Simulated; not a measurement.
# Lu3SnGa2Mn3, PBE: a self-consistent calculation at fixed positions

Program: an electronic-structure code (development build), plane waves with its own PAW datasets. The cell is a known structure type with other elements put in, at an estimated volume. It was generated, and needn't be a real material.

## Input

Lengths are in Å, energies in eV and positions fractional. Keys for the starting density, mixing and convergence are left out.

```yaml
crystal:
  lattice:
    - [3.533611, 6.120392, 0.0]
    - [-3.533611, 6.120392, 0.0]
    - [0.0, 0.0, 4.312886]
  atoms:
    - { symbol: Lu, position: [0.566, 0.434, 0.5] }
    - { symbol: Lu, position: [0.434, 0.0, 0.5] }
    - { symbol: Lu, position: [0.0, 0.566, 0.5] }
    - { symbol: Sn, position: [0.0, 0.0, 0.5] }
    - { symbol: Ga, position: [0.3333, 0.3334, 0.0] }
    - { symbol: Ga, position: [0.6667, 0.6666, 0.0] }
    - { symbol: Mn, position: [0.249, 0.751, 0.0] }
    - { symbol: Mn, position: [0.751, 0.0, 0.0] }
    - { symbol: Mn, position: [0.0, 0.249, 0.0] }
kpoints:
  mp_grid: { grid: [3, 3, 4], shift: [0.0, 0.0, 0.0] }
magnetization:
  spin_polarized: false
scf:
  occupations: { method: fermi_dirac }
  lower_state_search: "off"
hamiltonian:
  pseudopotentials: { kind: paw }
  xc: pbe
basis:
  ecutwfc: 420
```

## Result

- Free energy: -69483.6106 eV per cell, -7720.4012 eV per atom (its zero depends on the PAW datasets)
- Energy extrapolated to zero smearing: -69483.3011 eV per cell
- Valence electrons: 160
- k-points at the start of the run: 12
- Spin: not polarised

Electrons near each atom are the smooth valence density's integral over a sphere (radii in Å: Lu 1.40, Sn 1.40, Ga 1.40, Mn 1.40). The spheres may overlap, only waves up to 11 Å⁻¹ are summed, and the values aren't ionic charges.

| Atom | Electrons |
|---|---|
| Lu 1 | 22.82 |
| Lu 2 | 22.82 |
| Lu 3 | 22.82 |
| Sn 4 | 12.39 |
| Ga 5 | 12.18 |
| Ga 6 | 12.18 |
| Mn 7 | 14.21 |
| Mn 8 | 14.21 |
| Mn 9 | 14.21 |

Long-wave Fourier components of the smooth valence density, as its integral over the cell times exp(-iG·r), in electrons:

| h k l | d, Å | Re | Im |
|---|---|---|---|
| 0 1 0 | 6.120 | -4.55 | 0.00 |
| 1 1 0 | 6.120 | -4.54 | 0.00 |
| 1 0 0 | 6.120 | -4.54 | 0.00 |
| 0 0 1 | 4.313 | -12.7 | 0.00 |
| 1 2 0 | 3.534 | -3.85 | -6.17 |
| 1 -1 0 | 3.534 | -3.85 | -6.17 |
| 2 1 0 | 3.534 | -3.85 | 6.17 |
| 0 1 1 | 3.526 | 7.83 | 0.00 |
| 0 1 -1 | 3.526 | 7.83 | 0.00 |
| 1 0 1 | 3.526 | 7.84 | 0.00 |
| 1 0 -1 | 3.526 | 7.84 | 0.00 |
| 1 1 1 | 3.526 | 7.84 | 0.00 |
| 1 1 -1 | 3.526 | 7.84 | 0.00 |
| 0 2 0 | 3.060 | 29.4 | 0.00 |

This state isn't known to be the ground state.
